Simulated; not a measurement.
# HSnGaCa, PBEsol: a self-consistent calculation at fixed positions

Program: an electronic-structure code (development build), plane waves with its own PAW datasets. The cell is strained, with displaced atoms. It was generated, and needn't be a real material.

## Input

Lengths are in Å, energies in eV and positions fractional. Keys for the starting density, mixing and convergence are left out.

```yaml
crystal:
  lattice:
    - [2.090201, 3.820795, 0.115707]
    - [-2.238938, 3.906668, 0.019969]
    - [0.108459, 0.088742, 4.847507]
  atoms:
    - { symbol: H, position: [0.602671, 0.706907, 0.951338] }
    - { symbol: Sn, position: [0.335805, 0.309071, 0.462767] }
    - { symbol: Ga, position: [0.66472, 0.691801, 0.640912] }
    - { symbol: Ca, position: [0.001605, 0.975284, 0.015912] }
kpoints:
  mp_grid: { grid: [5, 5, 4], shift: [0.0, 0.0, 0.5] }
magnetization:
  spin_polarized: false
scf:
  occupations: { method: cold, width: 0.0194 }
  lower_state_search: "off"
hamiltonian:
  pseudopotentials: { kind: paw }
  xc: pbesol
basis:
  ecutwfc: 420
```

## Result

- Free energy: -11503.5814 eV per cell, -2875.8953 eV per atom (its zero depends on the PAW datasets)
- Energy extrapolated to zero smearing: -11503.5814 eV per cell
- Valence electrons: 38
- k-points at the start of the run: 50
- Spin: not polarised

Electrons near each atom are the smooth valence density's integral over a sphere (radii in Å: H 0.66, Sn 1.40, Ga 1.40, Ca 1.40). The spheres may overlap, only waves up to 11 Å⁻¹ are summed, and the values aren't ionic charges.

| Atom | Electrons |
|---|---|
| H 1 | 0.71 |
| Sn 2 | 12.42 |
| Ga 3 | 12.38 |
| Ca 4 | 8.40 |

Long-wave Fourier components of the smooth valence density, as its integral over the cell times exp(-iG·r), in electrons:

| h k l | d, Å | Re | Im |
|---|---|---|---|
| 0 0 1 | 4.841 | -9.45 | 5.50 |
| 1 1 0 | 3.860 | -6.12 | 0.01 |
| 0 1 0 | 3.838 | -0.90 | 2.17 |
| 1 0 0 | 3.709 | -4.28 | 0.77 |
| 1 1 1 | 3.074 | 21.3 | -5.48 |
| 0 1 -1 | 3.041 | 18.9 | 5.99 |
| 1 0 1 | 3.029 | 4.23 | -1.11 |
| 0 1 1 | 2.976 | 1.71 | 1.08 |
| 1 1 -1 | 2.965 | 6.28 | 2.27 |
| 1 0 -1 | 2.866 | 19.1 | 5.23 |
| 0 0 2 | 2.421 | 9.22 | -5.44 |
| 1 2 0 | 2.251 | 17.6 | 0.65 |
| 2 1 0 | 2.173 | 17.4 | 0.53 |
| 1 -1 0 | 2.162 | 17.1 | -0.06 |

This state isn't known to be the ground state.
